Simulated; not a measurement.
# Cu2Cr4O8, r2SCAN: a self-consistent calculation at fixed positions

Program: an electronic-structure code (development build), plane waves with its own PAW datasets. The cell matches entry 2006190 of the Crystallography Open Database, at 1.031 times its volume per atom.

## Input

Lengths are in Å, energies in eV and positions fractional. Keys for the starting density, mixing and convergence are left out.

```yaml
crystal:
  lattice:
    - [-3.048119, 3.048119, 3.934503]
    - [3.048119, -3.048119, 3.934503]
    - [3.048119, 3.048119, -3.934503]
  atoms:
    - { symbol: Cu, position: [0.125, 0.875, 0.25] }
    - { symbol: Cu, position: [0.875, 0.125, 0.75] }
    - { symbol: Cr, position: [0.0, 0.5, 0.5] }
    - { symbol: Cr, position: [0.5, 0.5, 0.5] }
    - { symbol: Cr, position: [0.5, 0.5, 0.0] }
    - { symbol: Cr, position: [0.5, 0.0, 0.0] }
    - { symbol: O, position: [0.7152, 0.248, 0.4672] }
    - { symbol: O, position: [0.248, 0.2808, 0.5328] }
    - { symbol: O, position: [0.2808, 0.248, 0.0328] }
    - { symbol: O, position: [0.248, 0.7152, 0.9672] }
    - { symbol: O, position: [0.2848, 0.752, 0.5328] }
    - { symbol: O, position: [0.752, 0.2848, 0.0328] }
    - { symbol: O, position: [0.7192, 0.752, 0.9672] }
    - { symbol: O, position: [0.752, 0.7192, 0.4672] }
kpoints:
  mp_grid: { grid: [4, 4, 4], shift: [0.0, 0.0, 0.0] }
magnetization:
  spin_polarized: false
scf:
  occupations: { method: fermi_dirac }
  lower_state_search: "off"
hamiltonian:
  pseudopotentials: { kind: paw }
  xc: r2scan
basis:
  ecutwfc: 500
```

## Result

- Free energy: -31341.0076 eV per cell, -2238.6434 eV per atom (its zero depends on the PAW datasets)
- Energy extrapolated to zero smearing: -31340.6767 eV per cell
- Valence electrons: 142
- k-points at the start of the run: 13
- Spin: not polarised

Electrons near each atom are the smooth valence density's integral over a sphere (radii in Å: Cu 1.40, Cr 1.40, O 0.95). The spheres may overlap, only waves up to 11 Å⁻¹ are summed, and the values aren't ionic charges.

| Atom | Electrons |
|---|---|
| Cu 1 | 18.88 |
| Cu 2 | 18.88 |
| Cr 3 | 13.96 |
| Cr 4 | 13.96 |
| Cr 5 | 13.96 |
| Cr 6 | 13.96 |
| O 7 | 5.73 |
| O 8 | 5.73 |
| O 9 | 5.73 |
| O 10 | 5.73 |
| O 11 | 5.73 |
| O 12 | 5.73 |
| O 13 | 5.73 |
| O 14 | 5.73 |

Long-wave Fourier components of the smooth valence density, as its integral over the cell times exp(-iG·r), in electrons:

| h k l | d, Å | Re | Im |
|---|---|---|---|
| 0 1 0 | 4.819 | -3.44 | 0.00 |
| 0 1 -1 | 4.819 | 3.44 | 0.00 |
| 1 0 0 | 4.819 | -3.44 | 0.00 |
| 1 0 -1 | 4.819 | -3.44 | 0.00 |
| 1 -1 1 | 3.048 | -30.8 | 0.00 |
| 1 -1 -1 | 3.048 | 30.8 | 0.00 |
| 0 2 -1 | 2.906 | -28.4 | 0.00 |
| 1 1 0 | 2.906 | 28.4 | 0.00 |
| 1 1 -2 | 2.906 | -28.4 | 0.00 |
| 2 0 -1 | 2.906 | 28.4 | 0.00 |
| 2 -1 0 | 2.576 | -32.3 | 0.00 |
| 2 -1 -1 | 2.576 | 32.3 | 0.00 |
| 0 1 1 | 2.576 | 32.3 | 0.00 |
| 0 1 -2 | 2.576 | -32.3 | 0.00 |

This state isn't known to be the ground state.
